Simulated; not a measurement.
# AsZr, HSE06 with spin-orbit coupling: a self-consistent calculation at fixed positions

Program: an electronic-structure code (development build), plane waves with its own PAW datasets. The cell is a known structure type with other elements put in, then strained and with its atoms displaced. It was generated, and needn't be a real material.

## Input

Lengths are in Å, energies in eV and positions fractional. Keys for the starting density, mixing and convergence are left out.

```yaml
crystal:
  lattice:
    - [2.987338, 0.001727, -0.002194]
    - [0.001727, 3.016612, -0.022819]
    - [-0.002907, -0.030236, 3.89554]
  atoms:
    - { symbol: As, position: [0.017603, 0.060775, 0.979034] }
    - { symbol: Zr, position: [0.449907, 0.523697, 0.52021] }
kpoints:
  mp_grid: { grid: [4, 4, 3], shift: [0, 0, 0] }
magnetization:
  noncollinear: true
  spin_orbit: true
scf:
  occupations: { method: gaussian, width: 0.2565 }
hamiltonian:
  pseudopotentials: { kind: paw_fr }
  xc: hse06
basis:
  ecutwfc: 420
```

## Result

The hybrid ran on the mesh above. Its free energy and density were then corrected to a 6×6×5 mesh, by adding the change that a PBE run showed between the two meshes.

- Free energy: -9042.5930 eV per cell, -4521.2965 eV per atom (its zero depends on the PAW datasets)
- Valence electrons: 27
- k-points at the start of the run: 26
- Spin: spinor wavefunctions, with every site's spin moment under 0.01 μB

Electrons near each atom are the smooth valence density's integral over a sphere (radii in Å: As 1.40, Zr 1.40). The spheres may overlap, only waves up to 11 Å⁻¹ are summed, and the values aren't ionic charges.

| Atom | Electrons |
|---|---|
| As 1 | 14.35 |
| Zr 2 | 10.28 |

Long-wave Fourier components of the smooth valence density, as its integral over the cell times exp(-iG·r), in electrons:

| h k l | d, Å | Re | Im |
|---|---|---|---|
| 0 0 1 | 3.895 | 3.88 | 2.54 |
| 0 1 0 | 3.016 | 3.52 | -2.92 |
| 1 0 0 | 2.987 | 4.39 | -2.98 |
| 0 1 -1 | 2.403 | 11.7 | -4.25 |
| 1 0 -1 | 2.372 | 12.0 | -0.18 |
| 1 0 1 | 2.369 | 12.6 | 0.97 |
| 0 1 1 | 2.367 | 12.2 | -3.25 |
| 1 1 0 | 2.124 | 10.0 | -3.04 |
| 1 -1 0 | 2.121 | 10.3 | 3.56 |
| 0 0 2 | 1.948 | 9.60 | 1.02 |
| 1 1 -1 | 1.874 | 2.84 | -4.61 |
| 1 -1 1 | 1.871 | 3.62 | 1.70 |
| 1 -1 -1 | 1.855 | 4.34 | -0.50 |
| 1 1 1 | 1.855 | 3.55 | -2.44 |

This state isn't known to be the ground state.
